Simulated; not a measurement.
# CsTa3O10Ca2, r2SCAN: a self-consistent calculation at fixed positions

Program: an electronic-structure code (development build), plane waves with its own PAW datasets. The cell is strained, with displaced atoms. It was generated, and needn't be a real material.

## Input

Lengths are in Å, energies in eV and positions fractional. Keys for the starting density, mixing and convergence are left out.

```yaml
crystal:
  lattice:
    - [3.937224, -0.00274863, 0.00047196]
    - [-0.00274863, 3.93674968, 0.00117412]
    - [0.00186224, 0.00463278, 15.51018705]
  atoms:
    - { symbol: Cs, position: [0.50750592, 0.50281104, 0.49838201] }
    - { symbol: Ta, position: [0.9938773, 0.99537241, 0.00115359] }
    - { symbol: Ta, position: [0.99481998, 0.00161788, 0.27954282] }
    - { symbol: Ta, position: [0.99717384, 0.00134692, 0.72204038] }
    - { symbol: O, position: [0.00173074, 0.49504779, 0.25524952] }
    - { symbol: O, position: [0.50011589, 0.00023058, 0.25435267] }
    - { symbol: O, position: [0.99610165, 0.50276429, 0.74471893] }
    - { symbol: O, position: [0.49968597, 0.99400072, 0.74441347] }
    - { symbol: O, position: [0.00463585, 0.99830731, 0.12525824] }
    - { symbol: O, position: [0.99770974, 0.99866441, 0.87491345] }
    - { symbol: O, position: [0.00648524, 0.99920029, 0.3895572] }
    - { symbol: O, position: [0.00048308, 0.00603029, 0.60970515] }
    - { symbol: Ca, position: [0.50705843, 0.49593006, 0.14710832] }
    - { symbol: Ca, position: [0.49579081, 0.49918068, 0.85474355] }
    - { symbol: O, position: [0.00253068, 0.50197716, 0.99753793] }
    - { symbol: O, position: [0.49862214, 0.99795512, 0.99872707] }
kpoints:
  mp_grid: { grid: [5, 5, 2], shift: [0.5, 0.5, 0.0] }
magnetization:
  spin_polarized: false
scf:
  occupations: { method: fermi_dirac }
  lower_state_search: "off"
hamiltonian:
  pseudopotentials: { kind: paw }
  xc: r2scan
total_charge: -1
basis:
  ecutwfc: 500
```

## Result

- Free energy: -44861.2421 eV per cell, -2803.8276 eV per atom (its zero depends on the PAW datasets)
- Energy extrapolated to zero smearing: -44861.2307 eV per cell
- Valence electrons: 129
- k-points at the start of the run: 26
- Spin: not polarised

Electrons near each atom are the smooth valence density's integral over a sphere (radii in Å: Cs 1.40, Ta 1.40, O 0.95, Ca 1.40). The spheres may overlap, only waves up to 11 Å⁻¹ are summed, and the values aren't ionic charges.

| Atom | Electrons |
|---|---|
| Cs 1 | 6.70 |
| Ta 2 | 12.22 |
| Ta 3 | 12.35 |
| Ta 4 | 12.24 |
| O 5 | 5.83 |
| O 6 | 5.83 |
| O 7 | 5.83 |
| O 8 | 5.83 |
| O 9 | 5.79 |
| O 10 | 5.78 |
| O 11 | 5.87 |
| O 12 | 5.83 |
| Ca 13 | 8.33 |
| Ca 14 | 8.32 |
| O 15 | 5.85 |
| O 16 | 5.85 |

Long-wave Fourier components of the smooth valence density, as its integral over the cell times exp(-iG·r), in electrons:

| h k l | d, Å | Re | Im |
|---|---|---|---|
| 0 0 1 | 15.510 | 21.6 | -0.09 |
| 0 0 2 | 7.755 | -16.7 | 0.44 |
| 0 0 3 | 5.170 | 10.5 | 0.20 |
| 1 0 0 | 3.937 | 27.7 | 0.71 |
| 0 1 0 | 3.937 | 27.7 | 0.13 |
| 0 0 4 | 3.877 | 24.3 | 0.54 |
| 1 0 1 | 3.816 | 0.89 | 0.17 |
| 0 1 1 | 3.816 | 0.46 | 0.37 |
| 1 0 -1 | 3.816 | 0.79 | 0.03 |
| 0 1 -1 | 3.815 | 1.31 | 0.41 |
| 0 1 2 | 3.511 | -5.55 | 0.23 |
| 1 0 2 | 3.511 | -4.88 | -0.08 |
| 1 0 -2 | 3.510 | -5.62 | -0.20 |
| 0 1 -2 | 3.510 | -4.96 | 0.69 |

This state isn't known to be the ground state.
